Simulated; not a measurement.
# Ho2Br2O2, a composed functional: a self-consistent calculation at fixed positions

Program: an electronic-structure code (development build), plane waves with its own PAW datasets. The cell is a known structure type with other elements put in, at an estimated volume. It was generated, and needn't be a real material.

## Input

Lengths are in Å, energies in eV and positions fractional. Keys for the starting density, mixing and convergence are left out.

```yaml
crystal:
  lattice:
    - [3.91471424, 0.0, 0.0]
    - [0.0, 3.91471424, 0.0]
    - [0.0, 0.0, 7.51483656]
  atoms:
    - { symbol: Ho, position: [0.0, 0.5, 0.1789], spin: 4.0 }
    - { symbol: Ho, position: [0.5, 0.0, 0.8211], spin: -4.0 }
    - { symbol: Br, position: [0.0, 0.5, 0.6183] }
    - { symbol: Br, position: [0.5, 0.0, 0.3817] }
    - { symbol: O, position: [0.0, 0.0, 0.0] }
    - { symbol: O, position: [0.5, 0.5, 0.0] }
kpoints:
  mp_grid: { grid: [5, 5, 3], shift: [0, 0, 0] }
magnetization:
  spin_polarized: true
scf:
  occupations: { method: fermi_dirac, width: 0.0732 }
hamiltonian:
  pseudopotentials: { kind: paw }
  xc:
    exchange: pbe
    correlation: pbe
    exx: [{ coeff: 0.203, omega: 0.453 }, { coeff: 0.134 }]
basis:
  ecutwfc: 420
```

## Result

- Free energy: -29352.7436 eV per cell, -4892.1239 eV per atom (its zero depends on the PAW datasets)
- Energy extrapolated to zero smearing: -29352.7436 eV per cell
- Valence electrons: 68
- k-points at the start of the run: 12
- Spin: collinear
- Total spin moment of the cell: about 0.0 μB

Electrons near each atom are the smooth valence density's integral over a sphere (radii in Å: Ho 1.40, Br 1.40, O 0.95). The spheres may overlap, only waves up to 11 Å⁻¹ are summed, and the values aren't ionic charges. The spin moments are the program's own, from other spheres that don't overlap.

| Atom | Electrons | Spin moment, μB |
|---|---|---|
| Ho 1 | 18.62 | 3.96 |
| Ho 2 | 18.62 | -3.96 |
| Br 3 | 6.17 | 0.00 |
| Br 4 | 6.17 | 0.00 |
| O 5 | 5.68 | 0.00 |
| O 6 | 5.68 | 0.00 |

Long-wave Fourier components of the smooth valence density, as its integral over the cell times exp(-iG·r), in electrons:

| h k l | d, Å | Re | Im |
|---|---|---|---|
| 0 0 1 | 7.515 | 19.3 | 0.00 |
| 0 0 2 | 3.757 | -8.02 | 0.00 |
| 0 1 1 | 3.472 | 0.00 | 21.4 |
| 0 1 -1 | 3.472 | 0.00 | -21.4 |
| 1 0 1 | 3.472 | 0.00 | -21.4 |
| 1 0 -1 | 3.472 | 0.00 | 21.4 |
| 1 1 0 | 2.768 | -21.5 | 0.00 |
| 1 -1 0 | 2.768 | -21.5 | 0.00 |
| 0 1 2 | 2.711 | 0.00 | 24.0 |
| 0 1 -2 | 2.711 | 0.00 | -24.0 |
| 1 0 2 | 2.711 | 0.00 | -24.0 |
| 1 0 -2 | 2.711 | 0.00 | 24.0 |
| 1 1 1 | 2.598 | 0.92 | 0.00 |
| 1 1 -1 | 2.598 | 0.92 | 0.00 |

This state isn't known to be the ground state. An open f shell has many self-consistent states, and a run often ends in a higher one.
